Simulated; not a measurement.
# FeO3Ba, PBE0: a self-consistent calculation at fixed positions

Program: an electronic-structure code (development build), plane waves with its own PAW datasets. The cell is strained, with displaced atoms. It was generated, and needn't be a real material.

## Input

Lengths are in Å, energies in eV and positions fractional. Keys for the starting density, mixing and convergence are left out.

```yaml
crystal:
  lattice:
    - [3.990179, 0.141662, 0.029148]
    - [0.141662, 4.192035, -0.028956]
    - [0.029148, -0.028956, 4.071279]
  atoms:
    - { symbol: Fe, position: [0.474866, 0.477621, 0.421389], spin: 4.0 }
    - { symbol: O, position: [0.496733, 0.519963, 0.013525] }
    - { symbol: O, position: [0.981921, 0.454495, 0.622739] }
    - { symbol: O, position: [0.513648, 0.939157, 0.485674] }
    - { symbol: Ba, position: [0.034134, 0.942252, 0.039111] }
kpoints:
  mp_grid: { grid: [3, 3, 3], shift: [0, 0, 0] }
magnetization:
  spin_polarized: true
scf:
  occupations: { method: fermi_dirac }
hamiltonian:
  pseudopotentials: { kind: paw }
  xc: pbe0
basis:
  ecutwfc: 420
```

## Result

The hybrid ran on the mesh above. Its free energy and density were then corrected to a 5×4×5 mesh, by adding the change that a PBE run showed between the two meshes.

- Free energy: -12134.6182 eV per cell, -2426.9236 eV per atom (its zero depends on the PAW datasets)
- Valence electrons: 44
- k-points at the start of the run: 14
- Spin: collinear
- Total spin moment of the cell: about 4.1 μB

Electrons near each atom are the smooth valence density's integral over a sphere (radii in Å: Fe 1.40, O 0.95, Ba 1.40). The spheres may overlap, only waves up to 11 Å⁻¹ are summed, and the values aren't ionic charges. The spin moments are the program's own, from other spheres that don't overlap.

| Atom | Electrons | Spin moment, μB |
|---|---|---|
| Fe 1 | 16.06 | 3.27 |
| O 2 | 5.73 | 0.15 |
| O 3 | 5.57 | -0.02 |
| O 4 | 5.62 | -0.05 |
| Ba 5 | 7.44 | 0.01 |

Long-wave Fourier components of the smooth valence density, as its integral over the cell times exp(-iG·r), in electrons:

| h k l | d, Å | Re | Im |
|---|---|---|---|
| 0 1 0 | 4.184 | -12.9 | 1.33 |
| 0 0 1 | 4.071 | -9.81 | -4.64 |
| 1 0 0 | 3.983 | -12.5 | -2.18 |
| 1 1 0 | 2.990 | 9.97 | 0.20 |
| 0 1 -1 | 2.939 | 6.48 | 0.77 |
| 0 1 1 | 2.896 | 7.63 | 3.72 |
| 1 0 1 | 2.869 | 7.96 | 8.23 |
| 1 0 -1 | 2.825 | 10.4 | -8.09 |
| 1 -1 0 | 2.790 | 9.31 | 1.92 |
| 1 1 1 | 2.411 | 5.95 | -7.81 |
| 1 1 -1 | 2.409 | 1.32 | 6.93 |
| 1 -1 1 | 2.324 | 2.12 | -10.1 |
| 1 -1 -1 | 2.280 | 2.76 | 4.70 |
| 0 2 0 | 2.092 | 17.3 | 6.34 |

This state isn't known to be the ground state. A hybrid can settle in a wrong state on a partly filled d or f shell, so these values are doubtful.
